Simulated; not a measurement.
# SiGa2Er3Be3, PBEsol +U: a self-consistent calculation at fixed positions

Program: an electronic-structure code (development build), plane waves with its own PAW datasets. The cell is a known structure type with other elements put in, then strained and with its atoms displaced. It was generated, and needn't be a real material.

## Input

Lengths are in Å, energies in eV and positions fractional. Keys for the starting density, mixing and convergence are left out.

```yaml
crystal:
  lattice:
    - [3.240849, 5.684764, -0.037661]
    - [-3.258565, 5.694993, -0.073016]
    - [0.021558, -0.038962, 3.996785]
  atoms:
    - { symbol: Si, position: [0.996255, 0.987872, 0.512318] }
    - { symbol: Ga, position: [0.327155, 0.357711, 0.97022] }
    - { symbol: Ga, position: [0.687008, 0.673495, 0.968893] }
    - { symbol: Er, position: [0.566774, 0.450966, 0.489961] }
    - { symbol: Er, position: [0.397856, 0.019304, 0.450865] }
    - { symbol: Er, position: [0.986571, 0.55218, 0.484389] }
    - { symbol: Be, position: [0.279066, 0.731014, 0.986919] }
    - { symbol: Be, position: [0.743386, 0.986064, 0.980513] }
    - { symbol: Be, position: [0.978362, 0.262348, 0.962916] }
kpoints:
  mp_grid: { grid: [3, 3, 5], shift: [0.0, 0.0, 0.5] }
magnetization:
  spin_polarized: false
scf:
  occupations: { method: fermi_dirac }
hamiltonian:
  pseudopotentials: { kind: paw }
  xc: pbesol
  hubbard:
    projectors: all-electron-ortho-atomic
    sites: [{ species: Ga, l: d, u_eff: 7.35 }]
basis:
  ecutwfc: 420
```

## Result

- Free energy: -44297.6393 eV per cell, -4921.9599 eV per atom (its zero depends on the PAW datasets)
- Energy extrapolated to zero smearing: -44296.8674 eV per cell
- Valence electrons: 102
- k-points at the start of the run: 23
- Spin: not polarised

Electrons near each atom are the smooth valence density's integral over a sphere (radii in Å: Si 1.40, Ga 1.40, Er 1.40, Be 1.31). The spheres may overlap, only waves up to 11 Å⁻¹ are summed, and the values aren't ionic charges.

| Atom | Electrons |
|---|---|
| Si 1 | 3.26 |
| Ga 2 | 12.42 |
| Ga 3 | 12.58 |
| Er 4 | 20.21 |
| Er 5 | 20.16 |
| Er 6 | 20.32 |
| Be 7 | 1.80 |
| Be 8 | 1.75 |
| Be 9 | 1.78 |

Eigenvalues of the Hubbard occupation matrices (for one spin):

- Ga 2 3d: 1.00 1.00 1.00 1.00 1.00
- Ga 3 3d: 1.00 1.00 1.00 1.00 1.00

Long-wave Fourier components of the smooth valence density, as its integral over the cell times exp(-iG·r), in electrons:

| h k l | d, Å | Re | Im |
|---|---|---|---|
| 1 1 0 | 5.689 | -24.1 | -5.16 |
| 0 1 0 | 5.651 | -26.1 | -0.36 |
| 1 0 0 | 5.636 | -19.7 | -1.32 |
| 0 0 1 | 3.996 | -28.6 | -3.31 |
| 1 1 -1 | 3.300 | 4.02 | 3.72 |
| 0 1 -1 | 3.292 | 4.04 | 6.58 |
| 1 2 0 | 3.280 | 2.78 | -20.2 |
| 2 1 0 | 3.272 | -2.97 | 19.4 |
| 1 0 -1 | 3.260 | 4.09 | -0.20 |
| 1 0 1 | 3.259 | -0.85 | 3.50 |
| 1 -1 0 | 3.250 | 5.87 | -24.3 |
| 1 1 1 | 3.240 | -0.36 | 9.30 |
| 0 1 1 | 3.234 | 2.94 | -1.64 |
| 2 2 0 | 2.845 | 25.9 | 4.62 |

This state isn't known to be the ground state.
